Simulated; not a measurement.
# AgF11FeCo2, r2SCAN: a self-consistent calculation at fixed positions

Program: an electronic-structure code (development build), plane waves with its own PAW datasets. The cell is a known structure type with other elements put in, at an estimated volume. It was generated, and needn't be a real material.

## Input

Lengths are in Å, energies in eV and positions fractional. Keys for the starting density, mixing and convergence are left out.

```yaml
crystal:
  lattice:
    - [4.51437147, 3.37503734, 0.0]
    - [4.51437147, -3.37503734, 0.0]
    - [3.26993818, 0.0, -6.7853453]
  atoms:
    - { symbol: Ag, position: [0.0, 0.0, 0.0] }
    - { symbol: F, position: [0.233, 0.8, 0.6902] }
    - { symbol: F, position: [0.2, 0.767, 0.3098] }
    - { symbol: F, position: [0.767, 0.2, 0.3098] }
    - { symbol: F, position: [0.8, 0.233, 0.6902] }
    - { symbol: Fe, position: [0.0, 0.0, 0.5] }
    - { symbol: F, position: [0.2777, 0.2777, 0.8882] }
    - { symbol: F, position: [0.7223, 0.7223, 0.1118] }
    - { symbol: F, position: [0.3369, 0.6631, 0.0] }
    - { symbol: F, position: [0.6631, 0.3369, 0.0] }
    - { symbol: Co, position: [0.5068, 0.5068, 0.7637] }
    - { symbol: Co, position: [0.4932, 0.4932, 0.2363] }
    - { symbol: F, position: [0.2556, 0.2556, 0.3457] }
    - { symbol: F, position: [0.7444, 0.7444, 0.6543] }
    - { symbol: F, position: [0.5, 0.5, 0.5] }
kpoints:
  mp_grid: { grid: [4, 4, 3], shift: [0.0, 0.0, 0.5] }
magnetization:
  spin_polarized: false
scf:
  occupations: { method: fermi_dirac, width: 0.0183 }
  lower_state_search: "off"
hamiltonian:
  pseudopotentials: { kind: paw }
  xc: r2scan
basis:
  ecutwfc: 500
```

## Result

- Free energy: -31250.7263 eV per cell, -2083.3818 eV per atom (its zero depends on the PAW datasets)
- Energy extrapolated to zero smearing: -31250.7100 eV per cell
- Valence electrons: 146
- k-points at the start of the run: 17
- Spin: not polarised

Electrons near each atom are the smooth valence density's integral over a sphere (radii in Å: Ag 1.40, F 0.96, Fe 1.40, Co 1.39). The spheres may overlap, only waves up to 11 Å⁻¹ are summed, and the values aren't ionic charges.

| Atom | Electrons |
|---|---|
| Ag 1 | 17.64 |
| F 2 | 6.66 |
| F 3 | 6.66 |
| F 4 | 6.66 |
| F 5 | 6.66 |
| Fe 6 | 15.07 |
| F 7 | 6.68 |
| F 8 | 6.68 |
| F 9 | 6.65 |
| F 10 | 6.65 |
| Co 11 | 16.84 |
| Co 12 | 16.84 |
| F 13 | 6.68 |
| F 14 | 6.68 |
| F 15 | 6.64 |

Long-wave Fourier components of the smooth valence density, as its integral over the cell times exp(-iG·r), in electrons:

| h k l | d, Å | Re | Im |
|---|---|---|---|
| 0 0 1 | 6.785 | 4.80 | 0.00 |
| 0 1 0 | 5.194 | -10.2 | 0.00 |
| 1 0 0 | 5.194 | -10.2 | 0.00 |
| 0 1 1 | 4.820 | -6.85 | 0.00 |
| 1 0 1 | 4.820 | -6.85 | 0.00 |
| 1 1 1 | 4.440 | 4.99 | 0.00 |
| 1 1 0 | 4.067 | 73.1 | 0.00 |
| 0 1 -1 | 3.663 | -0.87 | 0.00 |
| 1 0 -1 | 3.663 | -0.87 | 0.00 |
| 1 1 2 | 3.442 | -4.39 | 0.00 |
| 0 0 2 | 3.393 | -1.93 | 0.00 |
| 1 -1 0 | 3.375 | 53.6 | 0.00 |
| 0 1 2 | 3.288 | 56.1 | 0.00 |
| 1 0 2 | 3.288 | 56.1 | 0.00 |

This state isn't known to be the ground state.
